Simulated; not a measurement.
# DyO6ReBa2, PBE: a self-consistent calculation at fixed positions

Program: an electronic-structure code (development build), plane waves with its own PAW datasets. The cell is strained, with displaced atoms. It was generated, and needn't be a real material.

## Input

Lengths are in Å, energies in eV and positions fractional. Keys for the starting density, mixing and convergence are left out.

```yaml
crystal:
  lattice:
    - [-0.06064, 4.222793, 3.968372]
    - [4.288422, -0.076346, 3.984078]
    - [4.097453, 4.047531, 0.114622]
  atoms:
    - { symbol: Dy, position: [0.50448, 0.496229, 0.507487] }
    - { symbol: O, position: [0.735654, 0.244259, 0.267316] }
    - { symbol: O, position: [0.246826, 0.755725, 0.260753] }
    - { symbol: O, position: [0.245322, 0.750963, 0.741076] }
    - { symbol: O, position: [0.743007, 0.240661, 0.74897] }
    - { symbol: O, position: [0.260853, 0.244199, 0.740513] }
    - { symbol: O, position: [0.743944, 0.750437, 0.256482] }
    - { symbol: Re, position: [0.994979, 0.997416, 0.01186] }
    - { symbol: Ba, position: [0.247728, 0.253884, 0.240809] }
    - { symbol: Ba, position: [0.744089, 0.748848, 0.752981] }
kpoints:
  mp_grid: { grid: [4, 4, 4], shift: [0.5, 0.0, 0.0] }
magnetization:
  spin_polarized: false
scf:
  occupations: { method: fermi_dirac }
  lower_state_search: "off"
hamiltonian:
  pseudopotentials: { kind: paw }
  xc: pbe
basis:
  ecutwfc: 420
```

## Result

- Free energy: -36781.2191 eV per cell, -3678.1219 eV per atom (its zero depends on the PAW datasets)
- Energy extrapolated to zero smearing: -36780.9003 eV per cell
- Valence electrons: 91
- k-points at the start of the run: 32
- Spin: not polarised

Electrons near each atom are the smooth valence density's integral over a sphere (radii in Å: Dy 1.40, O 0.95, Re 1.40, Ba 1.40). The spheres may overlap, only waves up to 11 Å⁻¹ are summed, and the values aren't ionic charges.

| Atom | Electrons |
|---|---|
| Dy 1 | 19.13 |
| O 2 | 5.68 |
| O 3 | 5.68 |
| O 4 | 5.67 |
| O 5 | 5.71 |
| O 6 | 5.76 |
| O 7 | 5.80 |
| Re 8 | 13.79 |
| Ba 9 | 7.41 |
| Ba 10 | 7.41 |

Long-wave Fourier components of the smooth valence density, as its integral over the cell times exp(-iG·r), in electrons:

| h k l | d, Å | Re | Im |
|---|---|---|---|
| 0 1 0 | 4.832 | -4.07 | -0.19 |
| 1 0 0 | 4.808 | -6.02 | 0.77 |
| 1 1 1 | 4.730 | -6.17 | 0.49 |
| 0 0 1 | 4.551 | -6.22 | -0.01 |
| 0 1 1 | 4.216 | 25.3 | -0.91 |
| 1 0 1 | 4.167 | 25.3 | -1.83 |
| 1 1 0 | 3.917 | 25.0 | 1.44 |
| 1 -1 0 | 3.057 | 18.9 | -1.19 |
| 1 2 1 | 2.918 | 17.8 | -0.85 |
| 2 1 1 | 2.891 | 17.7 | 0.04 |
| 1 1 2 | 2.878 | 17.5 | -1.50 |
| 1 0 -1 | 2.823 | 17.2 | 1.08 |
| 0 1 -1 | 2.817 | 16.9 | 1.30 |
| 0 2 1 | 2.583 | -2.38 | -0.28 |

This state isn't known to be the ground state.
